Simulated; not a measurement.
# BiAgTe2Gd2Mn2Si2, PBE: a self-consistent calculation at fixed positions

Program: an electronic-structure code (development build), plane waves with its own PAW datasets. The cell is a stack of two films. It was generated, and needn't be a real material.

## Input

Lengths are in Å, energies in eV and positions fractional. Keys for the starting density, mixing and convergence are left out.

```yaml
crystal:
  lattice:
    - [4.145977, 0.019848, 0.042107]
    - [-0.037533, -7.883354, -0.102103]
    - [0.076695, 0.098345, 7.667101]
  atoms:
    - { symbol: Bi, position: [0.715473, 0.087342, 0.21967] }
    - { symbol: Ag, position: [0.655626, 0.597452, 0.212781] }
    - { symbol: Te, position: [0.115911, 0.319915, 0.224855] }
    - { symbol: Te, position: [0.156603, 0.812297, 0.205733] }
    - { symbol: Gd, position: [0.87164, 0.358006, 0.620777] }
    - { symbol: Gd, position: [0.372652, 0.027403, 0.864675] }
    - { symbol: Mn, position: [0.46086, 0.697397, 0.611368] }
    - { symbol: Mn, position: [0.913118, 0.695494, 0.791853] }
    - { symbol: Si, position: [0.903959, 0.918704, 0.589314] }
    - { symbol: Si, position: [0.400988, 0.480323, 0.835772] }
kpoints:
  mp_grid: { grid: [4, 3, 3], shift: [0.0, 0.5, 0.5] }
magnetization:
  spin_polarized: false
scf:
  occupations: { method: fermi_dirac }
  lower_state_search: "off"
hamiltonian:
  pseudopotentials: { kind: paw }
  xc: pbe
basis:
  ecutwfc: 420
```

## Result

- Free energy: -61663.7751 eV per cell, -6166.3775 eV per atom (its zero depends on the PAW datasets)
- Energy extrapolated to zero smearing: -61662.8124 eV per cell
- Valence electrons: 140
- k-points at the start of the run: 19
- Spin: not polarised

Electrons near each atom are the smooth valence density's integral over a sphere (radii in Å: Bi 1.40, Ag 1.40, Te 1.40, Gd 1.40, Mn 1.40, Si 1.40). The spheres may overlap, only waves up to 11 Å⁻¹ are summed, and the values aren't ionic charges.

| Atom | Electrons |
|---|---|
| Bi 1 | 13.08 |
| Ag 2 | 18.06 |
| Te 3 | 14.31 |
| Te 4 | 14.19 |
| Gd 5 | 15.87 |
| Gd 6 | 15.82 |
| Mn 7 | 14.39 |
| Mn 8 | 14.46 |
| Si 9 | 3.17 |
| Si 10 | 3.22 |

Long-wave Fourier components of the smooth valence density, as its integral over the cell times exp(-iG·r), in electrons:

| h k l | d, Å | Re | Im |
|---|---|---|---|
| 0 1 0 | 7.881 | -7.67 | 15.9 |
| 0 0 1 | 7.664 | 3.62 | -7.95 |
| 0 1 -1 | 5.566 | 22.2 | 1.33 |
| 0 1 1 | 5.425 | 6.60 | 1.75 |
| 1 0 0 | 4.145 | 3.17 | 8.47 |
| 0 2 0 | 3.941 | -12.2 | -10.5 |
| 0 0 2 | 3.832 | -51.9 | -25.6 |
| 1 -1 0 | 3.683 | -8.79 | -4.74 |
| 1 0 1 | 3.677 | -0.27 | -11.8 |
| 1 1 0 | 3.655 | -5.65 | -26.5 |
| 1 0 -1 | 3.616 | -3.22 | -6.01 |
| 0 2 -1 | 3.542 | 12.9 | -9.27 |
| 0 1 -2 | 3.482 | 2.99 | -28.9 |
| 0 2 1 | 3.469 | 12.3 | -10.1 |

This state isn't known to be the ground state.
